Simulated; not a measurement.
# Ti2P2, PBE +U: a self-consistent calculation at fixed positions

Program: an electronic-structure code (development build), plane waves with its own PAW datasets. The cell is a known structure type with other elements put in, at an estimated volume. It was generated, and needn't be a real material.

## Input

Lengths are in Å, energies in eV and positions fractional. Keys for the starting density, mixing and convergence are left out.

```yaml
crystal:
  lattice:
    - [5.02739647, 2.51369823, 2.51369823]
    - [2.51369823, 5.02739647, 2.51369823]
    - [2.51369823, 2.51369823, 5.02739647]
  atoms:
    - { symbol: Ti, position: [0.0, 0.0, 0.0], spin: 1.0 }
    - { symbol: Ti, position: [0.5, 0.5, 0.5], spin: -1.0 }
    - { symbol: P, position: [0.25, 0.25, 0.25] }
    - { symbol: P, position: [0.75, 0.75, 0.75] }
kpoints:
  mp_grid: { grid: [6, 6, 6], shift: [0.5, 0.5, 0.5] }
magnetization:
  spin_polarized: true
scf:
  occupations: { method: gaussian, width: 0.0429 }
hamiltonian:
  pseudopotentials: { kind: paw }
  xc: pbe
  hubbard:
    projectors: all-electron-ortho-atomic
    sites: [{ species: Ti, l: d, u_eff: 6.42 }]
basis:
  ecutwfc: 420
```

## Result

- Free energy: -6504.4314 eV per cell, -1626.1079 eV per atom (its zero depends on the PAW datasets)
- Energy extrapolated to zero smearing: -6504.4314 eV per cell
- Valence electrons: 34
- k-points at the start of the run: 108 (the crystal's symmetry wasn't imposed)
- Spin: collinear
- Total spin moment of the cell: about 0.0 μB

Electrons near each atom are the smooth valence density's integral over a sphere (radii in Å: Ti 1.40, P 1.39). The spheres may overlap, only waves up to 11 Å⁻¹ are summed, and the values aren't ionic charges. The spin moments are the program's own, from other spheres that don't overlap.

| Atom | Electrons | Spin moment, μB |
|---|---|---|
| Ti 1 | 10.94 | 0.95 |
| Ti 2 | 10.94 | -0.92 |
| P 3 | 4.98 | -0.01 |
| P 4 | 4.98 | -0.01 |

Long-wave Fourier components of the smooth valence density, as the integral over the cell of the density times exp(-iG·r), in electrons:

| h k l | d, Å | Re | Im |
|---|---|---|---|
| 1 0 0 | 3.032 | -0.07 | 0.00 |
| 0 0 1 | 3.032 | -0.07 | 0.00 |
| 0 1 0 | 3.032 | -0.06 | 0.00 |
| 0 1 1 | 2.903 | 10.6 | 0.00 |
| 1 0 1 | 2.903 | 10.6 | 0.00 |
| 1 1 0 | 2.903 | 10.6 | 0.00 |
| 2 2 2 | 2.903 | 10.5 | 0.00 |
| 2 1 1 | 2.514 | 14.8 | 0.00 |
| 1 1 2 | 2.514 | 14.8 | 0.00 |
| 1 2 1 | 2.514 | 14.6 | 0.00 |
| 2 1 2 | 2.307 | 0.19 | 0.00 |
| 2 2 1 | 2.307 | 0.03 | 0.00 |
| 1 2 2 | 2.307 | 0.03 | 0.00 |
| 3 2 2 | 1.935 | 0.17 | 0.00 |

This state isn't known to be the ground state.
